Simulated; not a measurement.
# Cs2Sb2O4, r2SCAN: a self-consistent calculation at fixed positions

Program: an electronic-structure code (development build), plane waves with its own PAW datasets. The cell is a known structure type with other elements put in, at an estimated volume, with no exact symmetry. It was generated, and needn't be a real material.

## Input

Lengths are in Å, energies in eV and positions fractional. Keys for the starting density, mixing and convergence are left out.

```yaml
crystal:
  lattice:
    - [3.95790247, 4.81639939, 0.02578406]
    - [3.96504579, -4.82232243, 0.03481574]
    - [2.84609339, 0.00222089, -4.65512609]
  atoms:
    - { symbol: Cs, position: [0.659599, 0.376547, 0.7464] }
    - { symbol: Cs, position: [0.359031, 0.661748, 0.229816] }
    - { symbol: Sb, position: [0.075396, 0.918748, 0.742245] }
    - { symbol: Sb, position: [0.934918, 0.091988, 0.247879] }
    - { symbol: O, position: [0.78479, 0.868523, 0.723804] }
    - { symbol: O, position: [0.129592, 0.219629, 0.813392] }
    - { symbol: O, position: [0.211681, 0.139479, 0.268883] }
    - { symbol: O, position: [0.861769, 0.775383, 0.242385] }
kpoints:
  mp_grid: { grid: [3, 3, 4], shift: [0.5, 0.5, 0.5] }
magnetization:
  spin_polarized: false
scf:
  occupations: { method: fermi_dirac, width: 0.1017 }
  lower_state_search: "off"
hamiltonian:
  pseudopotentials: { kind: paw }
  xc: r2scan
basis:
  ecutwfc: 500
```

## Result

- Free energy: -26645.7292 eV per cell, -3330.7161 eV per atom (its zero depends on the PAW datasets)
- Energy extrapolated to zero smearing: -26645.7292 eV per cell
- Valence electrons: 72
- k-points at the start of the run: 18
- Spin: not polarised

Electrons near each atom are the smooth valence density's integral over a sphere (radii in Å: Cs 1.40, Sb 1.40, O 0.95). The spheres may overlap, only waves up to 11 Å⁻¹ are summed, and the values aren't ionic charges.

| Atom | Electrons |
|---|---|
| Cs 1 | 6.72 |
| Cs 2 | 6.71 |
| Sb 3 | 13.54 |
| Sb 4 | 14.01 |
| O 5 | 5.82 |
| O 6 | 5.74 |
| O 7 | 5.89 |
| O 8 | 5.72 |

Long-wave Fourier components of the smooth valence density, as the integral over the cell of the density times exp(-iG·r), in electrons:

| h k l | d, Å | Re | Im |
|---|---|---|---|
| 0 1 0 | 5.558 | 22.7 | 0.06 |
| 1 0 0 | 5.546 | 25.0 | 0.03 |
| 1 -1 0 | 4.819 | 28.7 | 0.28 |
| 1 0 1 | 4.677 | -1.04 | -1.99 |
| 0 0 1 | 4.677 | 0.98 | -0.48 |
| 0 1 1 | 4.676 | -2.49 | -2.08 |
| 1 1 1 | 3.847 | -2.59 | -0.93 |
| 1 1 0 | 3.396 | 14.8 | -2.73 |
| 1 -1 1 | 3.359 | 13.9 | 1.60 |
| 1 -1 -1 | 3.353 | -13.3 | 1.84 |
| 0 1 -1 | 3.009 | 1.96 | -1.50 |
| 0 2 1 | 3.008 | -29.4 | 1.67 |
| 2 0 1 | 3.005 | 24.9 | -1.84 |
| 1 0 -1 | 3.005 | -0.13 | -1.25 |

This state isn't known to be the ground state.
